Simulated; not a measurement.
# TaF3, a composed functional: a self-consistent calculation at fixed positions

Program: an electronic-structure code (development build), plane waves with its own PAW datasets. The cell is a known structure type with other elements put in, at an estimated volume, with no exact symmetry. It was generated, and needn't be a real material.

## Input

Lengths are in Å, energies in eV and positions fractional. Keys for the starting density, mixing and convergence are left out.

```yaml
crystal:
  lattice:
    - [3.85159591, -0.03237999, 0.00631269]
    - [-0.03237999, 3.83086143, 0.00109665]
    - [0.00631269, 0.00109665, 3.94718988]
  atoms:
    - { symbol: Ta, position: [0.988993, 0.010286, 0.000291] }
    - { symbol: F, position: [0.500119, 0.005025, 0.011241] }
    - { symbol: F, position: [0.998005, 0.509703, 0.957932] }
    - { symbol: F, position: [0.017178, 0.008152, 0.501546] }
kpoints:
  mp_grid: { grid: [5, 5, 5], shift: [0.0, 0.0, 0.5] }
magnetization:
  spin_polarized: false
scf:
  occupations: { method: fermi_dirac, width: 0.0177 }
  lower_state_search: "off"
hamiltonian:
  pseudopotentials: { kind: paw }
  xc: { exchange: { rpbe: 0.17, b88: 0.83 }, correlation: pbe }
basis:
  ecutwfc: 420
```

## Result

- Free energy: -12394.3367 eV per cell, -3098.5842 eV per atom (its zero depends on the PAW datasets)
- Energy extrapolated to zero smearing: -12394.3358 eV per cell
- Valence electrons: 34
- k-points at the start of the run: 63
- Spin: not polarised

Electrons near each atom are the smooth valence density's integral over a sphere (radii in Å: Ta 1.40, F 0.96). The spheres may overlap, only waves up to 11 Å⁻¹ are summed, and the values aren't ionic charges.

| Atom | Electrons |
|---|---|
| Ta 1 | 12.36 |
| F 2 | 6.87 |
| F 3 | 6.87 |
| F 4 | 6.83 |

Long-wave Fourier components of the smooth valence density, as its integral over the cell times exp(-iG·r), in electrons:

| h k l | d, Å | Re | Im |
|---|---|---|---|
| 0 0 1 | 3.947 | 14.3 | 1.21 |
| 1 0 0 | 3.851 | 14.3 | -0.01 |
| 0 1 0 | 3.830 | 14.3 | -0.67 |
| 1 0 1 | 2.761 | 0.64 | 2.82 |
| 1 0 -1 | 2.752 | 0.65 | -0.72 |
| 0 1 1 | 2.750 | 0.86 | -1.67 |
| 0 1 -1 | 2.748 | 1.05 | 1.71 |
| 1 -1 0 | 2.739 | 0.73 | -0.03 |
| 1 1 0 | 2.693 | 0.63 | -0.37 |
| 1 -1 1 | 2.252 | -8.73 | -0.42 |
| 1 -1 -1 | 2.248 | -8.89 | 1.21 |
| 1 1 1 | 2.228 | -8.73 | 0.27 |
| 1 1 -1 | 2.222 | -8.64 | 1.88 |
| 0 0 2 | 1.974 | 14.8 | 1.34 |

This state isn't known to be the ground state.
